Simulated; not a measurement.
# CePbAu, a composed functional: a self-consistent calculation at fixed positions

Program: an electronic-structure code (development build), plane waves with its own PAW datasets. The cell is a known structure type with other elements put in, then strained and with its atoms displaced. It was generated, and needn't be a real material.

## Input

Lengths are in Å, energies in eV and positions fractional. Keys for the starting density, mixing and convergence are left out.

```yaml
crystal:
  lattice:
    - [-0.068498, 3.409945, 3.39216]
    - [3.405975, -0.023539, 3.347201]
    - [3.386801, 3.345812, -0.004365]
  atoms:
    - { symbol: Ce, position: [0.467835, 0.533094, 0.502511] }
    - { symbol: Pb, position: [0.981968, 0.017482, 0.014681] }
    - { symbol: Au, position: [0.217108, 0.296152, 0.179323] }
kpoints:
  mp_grid: { grid: [3, 3, 3], shift: [0, 0, 0] }
magnetization:
  spin_polarized: false
scf:
  occupations: { method: fermi_dirac }
hamiltonian:
  pseudopotentials: { kind: paw }
  xc:
    exchange: pbe
    correlation: pbe
    exx: { coeff: 0.112, omega: 0.266 }
basis:
  ecutwfc: 420
```

## Result

The hybrid ran on the mesh above. Its free energy and density were then corrected to a 5×5×5 mesh, by adding the change that a PBE run showed between the two meshes.

- Free energy: -31636.5610 eV per cell, -10545.5203 eV per atom (its zero depends on the PAW datasets)
- Valence electrons: 45
- k-points at the start of the run: 14
- Spin: not polarised

Electrons near each atom are the smooth valence density's integral over a sphere (radii in Å: Ce 1.40, Pb 1.40, Au 1.40). The spheres may overlap, only waves up to 11 Å⁻¹ are summed, and the values aren't ionic charges.

| Atom | Electrons |
|---|---|
| Ce 1 | 9.38 |
| Pb 2 | 12.22 |
| Au 3 | 18.12 |

Long-wave Fourier components of the smooth valence density, as its integral over the cell times exp(-iG·r), in electrons:

| h k l | d, Å | Re | Im |
|---|---|---|---|
| 1 0 0 | 3.991 | 5.94 | -14.3 |
| 0 1 0 | 3.921 | -1.03 | -13.3 |
| 0 0 1 | 3.892 | 8.98 | -13.5 |
| 1 1 1 | 3.886 | -2.08 | 12.5 |
| 0 1 1 | 3.429 | 0.88 | -4.95 |
| 1 0 1 | 3.389 | 3.50 | -6.62 |
| 1 1 0 | 3.371 | 0.96 | 1.09 |
| 1 -1 0 | 2.442 | 16.6 | 6.93 |
| 1 0 -1 | 2.422 | 17.4 | -0.43 |
| 2 1 1 | 2.404 | 16.2 | 5.61 |
| 1 2 1 | 2.387 | 17.3 | -1.09 |
| 1 1 2 | 2.380 | 14.5 | 5.47 |
| 0 1 -1 | 2.376 | 14.9 | -6.71 |
| 1 -1 -1 | 2.088 | 2.37 | 8.10 |

This state isn't known to be the ground state.
